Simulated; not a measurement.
# Au4Be4, a composed functional: a self-consistent calculation at fixed positions

Program: an electronic-structure code (development build), plane waves with its own PAW datasets. The cell is strained, with displaced atoms. It was generated, and needn't be a real material.

## Input

Lengths are in Å, energies in eV and positions fractional. Keys for the starting density, mixing and convergence are left out.

```yaml
crystal:
  lattice:
    - [4.627175, 0.007969, -0.011255]
    - [0.007969, 4.607524, -0.004584]
    - [-0.011255, -0.004584, 4.609928]
  atoms:
    - { symbol: Au, position: [0.185448, 0.104327, 0.082588] }
    - { symbol: Au, position: [0.334061, 0.830561, 0.704796] }
    - { symbol: Au, position: [0.64157, 0.329388, 0.869091] }
    - { symbol: Au, position: [0.855653, 0.715106, 0.355485] }
    - { symbol: Be, position: [0.84097, 0.779666, 0.814758] }
    - { symbol: Be, position: [0.689766, 0.173934, 0.409815] }
    - { symbol: Be, position: [0.331851, 0.604014, 0.079409] }
    - { symbol: Be, position: [0.075246, 0.287346, 0.713148] }
kpoints:
  mp_grid: { grid: [4, 4, 4], shift: [0.5, 0.0, 0.0] }
magnetization:
  spin_polarized: false
scf:
  occupations: { method: methfessel_paxton, width: 0.0544 }
  lower_state_search: "off"
hamiltonian:
  pseudopotentials: { kind: paw }
  xc: { exchange: { slater: 0.61, b88: 0.39 }, correlation: pbe }
basis:
  ecutwfc: 420
```

## Result

- Free energy: -52092.0591 eV per cell, -6511.5074 eV per atom (its zero depends on the PAW datasets)
- Energy extrapolated to zero smearing: -52092.0593 eV per cell
- Valence electrons: 84
- k-points at the start of the run: 32
- Spin: not polarised

Electrons near each atom are the smooth valence density's integral over a sphere (radii in Å: Au 1.40, Be 1.31). The spheres may overlap, only waves up to 11 Å⁻¹ are summed, and the values aren't ionic charges.

| Atom | Electrons |
|---|---|
| Au 1 | 18.57 |
| Au 2 | 18.51 |
| Au 3 | 18.36 |
| Au 4 | 18.12 |
| Be 5 | 2.60 |
| Be 6 | 2.12 |
| Be 7 | 2.81 |
| Be 8 | 2.89 |

Long-wave Fourier components of the smooth valence density, as its integral over the cell times exp(-iG·r), in electrons:

| h k l | d, Å | Re | Im |
|---|---|---|---|
| 1 0 0 | 4.627 | -1.17 | -2.80 |
| 0 0 1 | 4.610 | 10.2 | 7.33 |
| 0 1 0 | 4.607 | 8.39 | 5.26 |
| 1 0 -1 | 3.274 | -9.29 | 11.8 |
| 1 1 0 | 3.271 | 4.44 | -14.5 |
| 0 1 -1 | 3.262 | 0.54 | -22.1 |
| 1 -1 0 | 3.259 | 1.66 | -25.8 |
| 1 0 1 | 3.258 | 1.01 | -26.3 |
| 0 1 1 | 3.256 | 7.11 | -24.6 |
| 1 1 -1 | 2.674 | 2.98 | -28.4 |
| 1 -1 -1 | 2.664 | 6.36 | 16.1 |
| 1 1 1 | 2.661 | 15.0 | 12.7 |
| 1 -1 1 | 2.659 | 2.35 | -27.7 |
| 2 0 0 | 2.314 | -14.4 | 1.33 |

This state isn't known to be the ground state.
